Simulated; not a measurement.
# O4I2Cl2Ba2, PBE: a self-consistent calculation at fixed positions

Program: an electronic-structure code (development build), plane waves with its own PAW datasets. The cell is a known structure type with other elements put in, then strained and with its atoms displaced. It was generated, and needn't be a real material.

## Input

Lengths are in Å, energies in eV and positions fractional. Keys for the starting density, mixing and convergence are left out.

```yaml
crystal:
  lattice:
    - [6.048436, -0.051853, -0.062983]
    - [3.084317, -6.841612, 0.137612]
    - [0.060609, 0.140402, -5.928611]
  atoms:
    - { symbol: O, position: [0.254154, 0.981207, 0.98107] }
    - { symbol: O, position: [0.743237, 0.002038, 0.465955] }
    - { symbol: O, position: [0.749366, 0.993899, 0.002736] }
    - { symbol: O, position: [0.235351, 0.998492, 0.50518] }
    - { symbol: I, position: [0.769502, 0.511521, 0.709707] }
    - { symbol: I, position: [0.256509, 0.505017, 0.236302] }
    - { symbol: Cl, position: [0.069817, 0.862319, 0.741567] }
    - { symbol: Cl, position: [0.921328, 0.127325, 0.258015] }
    - { symbol: Ba, position: [0.374722, 0.219714, 0.749058] }
    - { symbol: Ba, position: [0.61783, 0.781816, 0.25631] }
kpoints:
  mp_grid: { grid: [4, 3, 3], shift: [0.0, 0.5, 0.5] }
magnetization:
  spin_polarized: false
scf:
  occupations: { method: fermi_dirac }
  lower_state_search: "off"
hamiltonian:
  pseudopotentials: { kind: paw }
  xc: pbe
basis:
  ecutwfc: 420
```

## Result

- Free energy: -31348.2984 eV per cell, -3134.8298 eV per atom (its zero depends on the PAW datasets)
- Energy extrapolated to zero smearing: -31348.1550 eV per cell
- Valence electrons: 92
- k-points at the start of the run: 19
- Spin: not polarised

Electrons near each atom are the smooth valence density's integral over a sphere (radii in Å: O 0.95, I 1.40, Cl 1.28, Ba 1.40). The spheres may overlap, only waves up to 11 Å⁻¹ are summed, and the values aren't ionic charges.

| Atom | Electrons |
|---|---|
| O 1 | 5.35 |
| O 2 | 5.41 |
| O 3 | 5.35 |
| O 4 | 5.38 |
| I 5 | 15.11 |
| I 6 | 15.11 |
| Cl 7 | 5.83 |
| Cl 8 | 5.84 |
| Ba 9 | 7.39 |
| Ba 10 | 7.44 |

Long-wave Fourier components of the smooth valence density, as its integral over the cell times exp(-iG·r), in electrons:

| h k l | d, Å | Re | Im |
|---|---|---|---|
| 0 1 0 | 6.809 | 3.57 | 2.74 |
| 0 0 1 | 5.922 | -3.23 | -0.87 |
| 1 1 0 | 5.564 | -2.05 | 0.70 |
| 1 0 0 | 5.490 | 1.21 | -0.03 |
| 0 1 -1 | 4.580 | -1.98 | 0.73 |
| 0 1 1 | 4.364 | 5.36 | 0.15 |
| 1 0 1 | 4.107 | -12.3 | -1.85 |
| 1 1 -1 | 4.056 | -16.6 | 7.84 |
| 1 1 1 | 4.054 | 17.3 | 0.93 |
| 1 0 -1 | 3.950 | 10.0 | -6.47 |
| 1 2 0 | 3.662 | 9.84 | 0.12 |
| 1 -1 0 | 3.599 | 6.24 | 0.23 |
| 0 2 0 | 3.405 | 32.4 | -0.85 |
| 1 2 -1 | 3.152 | 31.3 | -6.44 |

This state isn't known to be the ground state.
